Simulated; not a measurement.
# KZn4P3, a composed functional: a self-consistent calculation at fixed positions

Program: an electronic-structure code (development build), plane waves with its own PAW datasets. The cell is a known structure type with other elements put in, then strained and with its atoms displaced. It was generated, and needn't be a real material.

## Input

Lengths are in Å, energies in eV and positions fractional. Keys for the starting density, mixing and convergence are left out.

```yaml
crystal:
  lattice:
    - [4.100026, 0.05518, 0.015264]
    - [-2.002225, 3.413476, 0.007035]
    - [-1.992731, 1.165313, 10.679417]
  atoms:
    - { symbol: K, position: [0.504289, 0.496509, 0.501908] }
    - { symbol: Zn, position: [0.116777, 0.924044, 0.270294] }
    - { symbol: Zn, position: [0.891904, 0.077467, 0.725313] }
    - { symbol: Zn, position: [0.284482, 0.689849, 0.904624] }
    - { symbol: Zn, position: [0.713974, 0.298479, 0.106495] }
    - { symbol: P, position: [0.216889, 0.763843, 0.685918] }
    - { symbol: P, position: [0.757044, 0.221648, 0.309363] }
    - { symbol: P, position: [0.003943, 0.004024, 0.001762] }
kpoints:
  mp_grid: { grid: [5, 5, 2], shift: [0.5, 0.5, 0.0] }
magnetization:
  spin_polarized: false
scf:
  occupations: { method: methfessel_paxton, width: 0.2164 }
  lower_state_search: "off"
hamiltonian:
  pseudopotentials: { kind: paw }
  xc: { exchange: r2scan, correlation: pbe }
basis:
  ecutwfc: 500
```

## Result

- Free energy: -17123.6498 eV per cell, -2140.4562 eV per atom (its zero depends on the PAW datasets)
- Energy extrapolated to zero smearing: -17123.6498 eV per cell
- Valence electrons: 72
- k-points at the start of the run: 26
- Spin: not polarised

Electrons near each atom are the smooth valence density's integral over a sphere (radii in Å: K 1.40, Zn 1.40, P 1.39). The spheres may overlap, only waves up to 11 Å⁻¹ are summed, and the values aren't ionic charges.

| Atom | Electrons |
|---|---|
| K 1 | 7.93 |
| Zn 2 | 11.40 |
| Zn 3 | 11.39 |
| Zn 4 | 11.29 |
| Zn 5 | 11.39 |
| P 6 | 4.75 |
| P 7 | 4.87 |
| P 8 | 4.63 |

Long-wave Fourier components of the smooth valence density, as the integral over the cell of the density times exp(-iG·r), in electrons:

| h k l | d, Å | Re | Im |
|---|---|---|---|
| 0 0 1 | 10.682 | 8.01 | -0.69 |
| 0 0 2 | 5.341 | -8.42 | -1.41 |
| 0 0 3 | 3.561 | 2.99 | 1.28 |
| 1 0 0 | 3.547 | 7.23 | -0.25 |
| 1 0 -1 | 3.471 | -0.60 | -1.39 |
| 1 -1 -1 | 3.459 | 6.37 | -0.33 |
| 0 1 0 | 3.417 | 7.25 | -0.46 |
| 1 -1 0 | 3.402 | -5.09 | -0.11 |
| 0 1 1 | 3.369 | -5.43 | -0.28 |
| 1 0 1 | 3.270 | 5.34 | 0.04 |
| 1 -1 -2 | 3.189 | 4.83 | 0.66 |
| 0 1 -1 | 3.151 | 5.74 | 0.81 |
| 1 0 -2 | 3.101 | -33.5 | -0.30 |
| 1 -1 1 | 3.061 | -34.4 | 1.70 |

This state isn't known to be the ground state.
